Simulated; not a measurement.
# Co2Ag2CF9, a composed functional +U: a self-consistent calculation at fixed positions

Program: an electronic-structure code (development build), plane waves with its own PAW datasets. The cell is a crystal's, with a point defect. It was generated, and needn't be a real material.

## Input

Lengths are in Å, energies in eV and positions fractional. Keys for the starting density, mixing and convergence are left out.

```yaml
crystal:
  lattice:
    - [3.504221, 3.852863, 0.043576]
    - [3.573253, -3.91869, -0.181915]
    - [3.337288, -0.229923, -6.700003]
  atoms:
    - { symbol: Co, position: [0.992148, 0.032948, 0.011139] }
    - { symbol: Co, position: [0.95835, 0.967493, 0.511566] }
    - { symbol: Ag, position: [0.518603, 0.526612, 0.989519] }
    - { symbol: Ag, position: [0.492677, 0.519502, 0.486474] }
    - { symbol: C, position: [0.977697, 0.040307, 0.734806] }
    - { symbol: F, position: [0.985516, 0.941208, 0.266212] }
    - { symbol: F, position: [0.305729, 0.292691, 0.370831] }
    - { symbol: F, position: [0.740915, 0.679374, 0.124184] }
    - { symbol: F, position: [0.73981, 0.713351, 0.613832] }
    - { symbol: F, position: [0.298996, 0.254978, 0.883863] }
    - { symbol: F, position: [0.183655, 0.723282, 0.561475] }
    - { symbol: F, position: [0.251767, 0.776161, 0.94775] }
    - { symbol: F, position: [0.814359, 0.24736, 0.459945] }
    - { symbol: F, position: [0.73027, 0.172969, 0.058185] }
kpoints:
  mp_grid: { grid: [4, 4, 3], shift: [0.0, 0.0, 0.0] }
magnetization:
  spin_polarized: false
scf:
  occupations: { method: fermi_dirac }
  lower_state_search: "off"
hamiltonian:
  pseudopotentials: { kind: paw }
  xc: { exchange: b88, correlation: lda }
  hubbard:
    projectors: all-electron-ortho-atomic
    sites: [{ species: Co, l: d, u_eff: 5.18 }]
basis:
  ecutwfc: 420
```

## Result

- Free energy: -33259.0754 eV per cell, -2375.6482 eV per atom (its zero depends on the PAW datasets)
- Energy extrapolated to zero smearing: -33258.9729 eV per cell
- Valence electrons: 139
- k-points at the start of the run: 26
- Spin: not polarised

Electrons near each atom are the smooth valence density's integral over a sphere (radii in Å: Co 1.39, Ag 1.40, C 1.06, F 0.96). The spheres may overlap, only waves up to 11 Å⁻¹ are summed, and the values aren't ionic charges.

| Atom | Electrons |
|---|---|
| Co 1 | 18.74 |
| Co 2 | 19.92 |
| Ag 3 | 18.00 |
| Ag 4 | 17.96 |
| C 5 | 3.20 |
| F 6 | 6.81 |
| F 7 | 6.70 |
| F 8 | 6.73 |
| F 9 | 7.07 |
| F 10 | 6.80 |
| F 11 | 6.75 |
| F 12 | 6.70 |
| F 13 | 6.78 |
| F 14 | 6.85 |

Eigenvalues of the Hubbard occupation matrices (for one spin):

- Co 1 3d: 0.29 0.34 0.98 0.98 0.99
- Co 2 3d: 0.31 0.41 0.93 0.97 0.99

Long-wave Fourier components of the smooth valence density, as its integral over the cell times exp(-iG·r), in electrons:

| h k l | d, Å | Re | Im |
|---|---|---|---|
| 0 0 1 | 6.625 | -1.01 | -3.67 |
| 0 1 1 | 4.959 | -1.69 | -7.18 |
| 1 0 0 | 4.904 | 6.00 | 7.21 |
| 0 1 0 | 4.854 | 3.23 | 6.10 |
| 1 0 1 | 4.748 | 1.89 | -3.75 |
| 1 -1 0 | 3.880 | 64.4 | 3.57 |
| 1 1 1 | 3.539 | 2.34 | -14.2 |
| 1 0 -1 | 3.443 | -12.5 | 0.64 |
| 0 1 2 | 3.441 | 14.2 | -2.91 |
| 1 -1 -1 | 3.437 | -1.22 | 4.09 |
| 0 1 -1 | 3.337 | 8.82 | -3.06 |
| 0 0 2 | 3.312 | 63.3 | -0.45 |
| 1 0 2 | 3.284 | 17.5 | -4.84 |
| 1 -1 1 | 3.266 | -1.71 | -5.03 |

This state isn't known to be the ground state.
